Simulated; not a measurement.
# Te5Li2K2SF3, r2SCAN: a self-consistent calculation at fixed positions

Program: an electronic-structure code (development build), plane waves with its own PAW datasets. The cell is a stack of two films. It was generated, and needn't be a real material.

## Input

Lengths are in Å, energies in eV and positions fractional. Keys for the starting density, mixing and convergence are left out.

```yaml
crystal:
  lattice:
    - [5.046865, 0.069885, 0.015496]
    - [-0.069885, -5.051096, 0.060513]
    - [0.043194, -0.168674, 13.884644]
  atoms:
    - { symbol: Te, position: [0.888436, 0.390907, 0.375622] }
    - { symbol: Te, position: [0.378086, 0.884838, 0.164451] }
    - { symbol: Li, position: [0.874069, 0.914015, 0.26348] }
    - { symbol: Li, position: [0.374261, 0.424697, 0.270246] }
    - { symbol: K, position: [0.880023, 0.399855, 0.088871] }
    - { symbol: K, position: [0.375457, 0.893204, 0.449862] }
    - { symbol: Te, position: [0.634666, 0.419934, 0.672335] }
    - { symbol: Te, position: [0.126891, 0.936174, 0.676438] }
    - { symbol: Te, position: [0.640392, 0.909132, 0.857636] }
    - { symbol: S, position: [0.645297, 0.911345, 0.67609] }
    - { symbol: F, position: [0.159093, 0.914488, 0.867978] }
    - { symbol: F, position: [0.663459, 0.435586, 0.858342] }
    - { symbol: F, position: [0.14361, 0.426014, 0.675846] }
kpoints:
  mp_grid: { grid: [4, 4, 2], shift: [0.5, 0.0, 0.0] }
magnetization:
  spin_polarized: false
scf:
  occupations: { method: fermi_dirac }
  lower_state_search: "off"
hamiltonian:
  pseudopotentials: { kind: paw }
  xc: r2scan
basis:
  ecutwfc: 500
```

## Result

- Free energy: -41804.6450 eV per cell, -3215.7419 eV per atom (its zero depends on the PAW datasets)
- Energy extrapolated to zero smearing: -41804.5446 eV per cell
- Valence electrons: 131
- k-points at the start of the run: 16
- Spin: not polarised

Electrons near each atom are the smooth valence density's integral over a sphere (radii in Å: Te 1.40, Li 1.40, K 1.40, S 1.32, F 0.96). The spheres may overlap, only waves up to 11 Å⁻¹ are summed, and the values aren't ionic charges.

| Atom | Electrons |
|---|---|
| Te 1 | 14.13 |
| Te 2 | 14.15 |
| Li 3 | 2.53 |
| Li 4 | 2.56 |
| K 5 | 7.80 |
| K 6 | 7.82 |
| Te 7 | 14.03 |
| Te 8 | 14.02 |
| Te 9 | 13.75 |
| S 10 | 5.56 |
| F 11 | 6.61 |
| F 12 | 6.62 |
| F 13 | 6.64 |

Long-wave Fourier components of the smooth valence density, as its integral over the cell times exp(-iG·r), in electrons:

| h k l | d, Å | Re | Im |
|---|---|---|---|
| 0 0 1 | 13.881 | -5.71 | 24.1 |
| 0 0 2 | 6.941 | -30.6 | -4.90 |
| 0 1 0 | 5.048 | 8.20 | 6.60 |
| 1 0 0 | 5.045 | -5.38 | 7.84 |
| 0 1 1 | 4.782 | 6.66 | 14.9 |
| 1 0 1 | 4.752 | -15.5 | -0.29 |
| 1 0 -1 | 4.732 | -0.87 | 8.65 |
| 0 1 -1 | 4.708 | 13.0 | 2.18 |
| 0 0 3 | 4.627 | 5.82 | -10.4 |
| 0 1 2 | 4.131 | -2.81 | -1.48 |
| 1 0 2 | 4.094 | -14.8 | 2.40 |
| 1 0 -2 | 4.068 | 20.7 | -0.68 |
| 0 1 -2 | 4.036 | -3.57 | -3.80 |
| 1 -1 0 | 3.619 | -25.1 | -13.6 |

This state isn't known to be the ground state.
